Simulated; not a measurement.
# Sr2BrN, r2SCAN: a self-consistent calculation at fixed positions

Program: an electronic-structure code (development build), plane waves with its own PAW datasets. The cell is a crystal's, with a point defect. It was generated, and needn't be a real material.

## Input

Lengths are in Å, energies in eV and positions fractional. Keys for the starting density, mixing and convergence are left out.

```yaml
crystal:
  lattice:
    - [3.945119, -0.001492, 0.003658]
    - [-1.973852, 3.413818, -0.000441]
    - [0.007633, -2.272412, 7.317766]
  atoms:
    - { symbol: Sr, position: [0.221433, 0.448501, 0.678238] }
    - { symbol: Br, position: [0.761715, 0.528464, 0.313319] }
    - { symbol: "N", position: [0.503023, 0.01239, 0.499922] }
    - { symbol: Sr, position: [0.994372, 0.997071, 0.001048] }
kpoints:
  mp_grid: { grid: [5, 6, 3], shift: [0.5, 0.5, 0.0] }
magnetization:
  spin_polarized: false
scf:
  occupations: { method: fermi_dirac }
  lower_state_search: "off"
hamiltonian:
  pseudopotentials: { kind: paw }
  xc: r2scan
basis:
  ecutwfc: 500
```

## Result

- Free energy: -10285.9497 eV per cell, -2571.4874 eV per atom (its zero depends on the PAW datasets)
- Energy extrapolated to zero smearing: -10285.8625 eV per cell
- Valence electrons: 32
- k-points at the start of the run: 45
- Spin: not polarised

Electrons near each atom are the smooth valence density's integral over a sphere (radii in Å: Sr 1.40, Br 1.40, N 1.02). The spheres may overlap, only waves up to 11 Å⁻¹ are summed, and the values aren't ionic charges.

| Atom | Electrons |
|---|---|
| Sr 1 | 8.17 |
| Br 2 | 6.05 |
| N 3 | 4.46 |
| Sr 4 | 8.08 |

Long-wave Fourier components of the smooth valence density, as the integral over the cell of the density times exp(-iG·r), in electrons:

| h k l | d, Å | Re | Im |
|---|---|---|---|
| 0 0 1 | 7.319 | -2.46 | 1.91 |
| 0 0 2 | 3.659 | 3.28 | -1.88 |
| 1 -1 0 | 3.376 | 2.46 | 1.56 |
| 1 0 0 | 3.375 | 2.53 | -1.40 |
| 0 1 -1 | 3.372 | 2.75 | 2.18 |
| 1 -1 1 | 3.264 | 0.65 | -0.51 |
| 0 1 0 | 3.260 | 0.58 | -1.43 |
| 1 0 -1 | 3.259 | 0.62 | 0.65 |
| 1 0 1 | 2.902 | 13.7 | 1.40 |
| 1 -1 -1 | 2.899 | 13.7 | -0.84 |
| 0 1 -2 | 2.897 | 13.7 | -0.93 |
| 1 -1 2 | 2.698 | 5.23 | -1.30 |
| 0 1 1 | 2.696 | 5.07 | -0.67 |
| 1 0 -2 | 2.693 | 5.15 | 1.54 |

This state isn't known to be the ground state.
